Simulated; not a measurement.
# Te2, r2SCAN: a self-consistent calculation at fixed positions

Program: an electronic-structure code (development build), plane waves with its own PAW datasets. The cell is a slab in vacuum. It was generated, and needn't be a real material.

## Input

Lengths are in Å, energies in eV and positions fractional. Keys for the starting density, mixing and convergence are left out.

```yaml
crystal:
  lattice:
    - [4.928252, 0.0, 0.0]
    - [2.271901, 4.363072, 0.0]
    - [0.0, 0.0, 16.192974]
  atoms:
    - { symbol: Te, position: [0.128892, 0.109495, 0.098123] }
    - { symbol: Te, position: [0.442105, 0.471885, 0.141338] }
kpoints:
  mp_grid: { grid: [4, 4, 1], shift: [0.0, 0.5, 0.0] }
magnetization:
  spin_polarized: false
scf:
  occupations: { method: fermi_dirac, width: 0.0404 }
  lower_state_search: "off"
hamiltonian:
  pseudopotentials: { kind: paw }
  xc: r2scan
basis:
  ecutwfc: 500
```

## Result

- Free energy: -13988.8928 eV per cell, -6994.4464 eV per atom (its zero depends on the PAW datasets)
- Energy extrapolated to zero smearing: -13988.8905 eV per cell
- Valence electrons: 32
- k-points at the start of the run: 8
- Spin: not polarised

Electrons near each atom are the smooth valence density's integral over a sphere (radii in Å: Te 1.40). The spheres may overlap, only waves up to 11 Å⁻¹ are summed, and the values aren't ionic charges.

| Atom | Electrons |
|---|---|
| Te 1 | 13.96 |
| Te 2 | 13.96 |

Long-wave Fourier components of the smooth valence density, as its integral over the cell times exp(-iG·r), in electrons:

| h k l | d, Å | Re | Im |
|---|---|---|---|
| 0 0 1 | 16.193 | 22.6 | -21.1 |
| 0 0 2 | 8.097 | 1.86 | -28.0 |
| 0 0 3 | 5.398 | -15.2 | -18.6 |
| 1 0 0 | 4.371 | -2.97 | -13.1 |
| 0 1 0 | 4.363 | -2.57 | -9.83 |
| 1 0 1 | 4.220 | -8.61 | -5.83 |
| 1 0 -1 | 4.220 | 7.93 | -13.6 |
| 0 1 1 | 4.213 | -5.89 | -3.72 |
| 0 1 -1 | 4.213 | 6.10 | -11.2 |
| 1 1 0 | 4.210 | 11.1 | -5.75 |
| 1 1 1 | 4.074 | 4.94 | -14.0 |
| 1 1 -1 | 4.074 | 9.09 | 2.55 |
| 0 0 4 | 4.048 | -19.4 | -2.59 |
| 1 0 2 | 3.846 | -6.94 | 1.10 |

This state isn't known to be the ground state.
